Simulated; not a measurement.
# H4, PBE0: a self-consistent calculation at fixed positions

Program: an electronic-structure code (development build), plane waves with its own PAW datasets. The cell is strained, with displaced atoms. It was generated, and needn't be a real material.

## Input

Lengths are in Å, energies in eV and positions fractional. Keys for the starting density, mixing and convergence are left out.

```yaml
crystal:
  lattice:
    - [3.130118, 1.889558, -0.055538]
    - [-0.987822, 1.793342, -0.004213]
    - [-0.041226, -0.031617, 3.322985]
  atoms:
    - { symbol: H, position: [0.148795, 0.516149, 0.243842] }
    - { symbol: H, position: [0.673271, 0.977847, 0.264639] }
    - { symbol: H, position: [0.357816, 0.029021, 0.789561] }
    - { symbol: H, position: [0.852985, 0.47474, 0.773257] }
kpoints:
  mp_grid: { grid: [4, 6, 4], shift: [0, 0, 0] }
magnetization:
  spin_polarized: false
scf:
  occupations: { method: fermi_dirac }
hamiltonian:
  pseudopotentials: { kind: paw }
  xc: pbe0
basis:
  ecutwfc: 420
```

## Result

The hybrid ran on the mesh above. Its free energy and density were then corrected to a 5×9×5 mesh, by adding the change that a PBE run showed between the two meshes.

- Free energy: -56.4534 eV per cell, -14.1133 eV per atom (its zero depends on the PAW datasets)
- Valence electrons: 4
- k-points at the start of the run: 52
- Spin: not polarised

Electrons near each atom are the smooth valence density's integral over a sphere (radii in Å: H 0.66). The spheres may overlap, only waves up to 11 Å⁻¹ are summed, and the values aren't ionic charges.

| Atom | Electrons |
|---|---|
| H 1 | 0.40 |
| H 2 | 0.40 |
| H 3 | 0.41 |
| H 4 | 0.40 |

Long-wave Fourier components of the smooth valence density, as its integral over the cell times exp(-iG·r), in electrons:

| h k l | d, Å | Re | Im |
|---|---|---|---|
| 1 0 0 | 3.652 | 0.07 | 0.07 |
| 0 0 1 | 3.322 | 0.23 | -0.02 |
| 1 0 -1 | 2.496 | -0.03 | -0.03 |
| 1 0 1 | 2.421 | 0.02 | -0.15 |
| 0 1 0 | 2.046 | -0.01 | -0.03 |
| 2 0 0 | 1.826 | -0.31 | 0.04 |
| 1 1 0 | 1.816 | -0.57 | 0.03 |
| 1 -1 0 | 1.756 | -0.46 | 0.02 |
| 0 1 -1 | 1.744 | -0.13 | -0.02 |
| 0 1 1 | 1.740 | 0.12 | -0.02 |
| 0 0 2 | 1.661 | -0.69 | 0.16 |
| 2 0 -1 | 1.621 | 0.63 | 0.01 |
| 1 1 -1 | 1.605 | -0.59 | -0.04 |
| 1 1 1 | 1.581 | 0.47 | -0.07 |

This state isn't known to be the ground state.
